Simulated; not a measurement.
# O2GaTe, HSE06: a self-consistent calculation at fixed positions

Program: an electronic-structure code (development build), plane waves with its own PAW datasets. The cell is a known structure type with other elements put in, then strained and with its atoms displaced. It was generated, and needn't be a real material.

## Input

Lengths are in Å, energies in eV and positions fractional. Keys for the starting density, mixing and convergence are left out.

```yaml
crystal:
  lattice:
    - [3.347363, -0.004956, 0.007059]
    - [-1.677973, 2.910696, 0.001191]
    - [-1.66342, 0.980912, 5.546637]
  atoms:
    - { symbol: O, position: [0.203554, 0.753228, 0.709277] }
    - { symbol: O, position: [0.782996, 0.228751, 0.26259] }
    - { symbol: Ga, position: [0.485098, 0.415032, 0.491608] }
    - { symbol: Te, position: [0.020281, 0.003431, 0.073104] }
kpoints:
  mp_grid: { grid: [4, 4, 2], shift: [0, 0, 0] }
magnetization:
  spin_polarized: false
scf:
  occupations: { method: fermi_dirac, width: 0.0225 }
hamiltonian:
  pseudopotentials: { kind: paw }
  xc: hse06
basis:
  ecutwfc: 420
```

## Result

The hybrid ran on the mesh above. Its free energy and density were then corrected to a 6×6×3 mesh, by adding the change that a PBE run showed between the two meshes.

- Free energy: -11896.3518 eV per cell, -2974.0879 eV per atom (its zero depends on the PAW datasets)
- Valence electrons: 41
- k-points at the start of the run: 20
- Spin: not polarised

Electrons near each atom are the smooth valence density's integral over a sphere (radii in Å: O 0.95, Ga 1.40, Te 1.40). The spheres may overlap, only waves up to 11 Å⁻¹ are summed, and the values aren't ionic charges.

| Atom | Electrons |
|---|---|
| O 1 | 5.54 |
| O 2 | 5.74 |
| Ga 3 | 11.89 |
| Te 4 | 14.12 |

Long-wave Fourier components of the smooth valence density, as its integral over the cell times exp(-iG·r), in electrons:

| h k l | d, Å | Re | Im |
|---|---|---|---|
| 0 0 1 | 5.548 | -1.29 | -6.52 |
| 0 1 0 | 2.863 | 2.00 | -4.48 |
| 1 -1 -1 | 2.861 | -0.68 | 7.47 |
| 1 0 0 | 2.857 | 2.18 | -1.97 |
| 0 0 2 | 2.774 | 6.00 | -7.32 |
| 0 1 1 | 2.748 | 6.47 | -0.35 |
| 1 -1 0 | 2.744 | 8.44 | -4.41 |
| 1 0 -1 | 2.732 | 8.30 | 3.45 |
| 1 0 1 | 2.384 | 20.6 | -2.04 |
| 0 1 -1 | 2.380 | 20.8 | 6.54 |
| 1 -1 -2 | 2.380 | 19.2 | -0.10 |
| 0 1 2 | 2.194 | -0.29 | -9.45 |
| 1 -1 1 | 2.191 | 1.97 | -0.52 |
| 1 0 -2 | 2.180 | -2.13 | 4.76 |

This state isn't known to be the ground state.
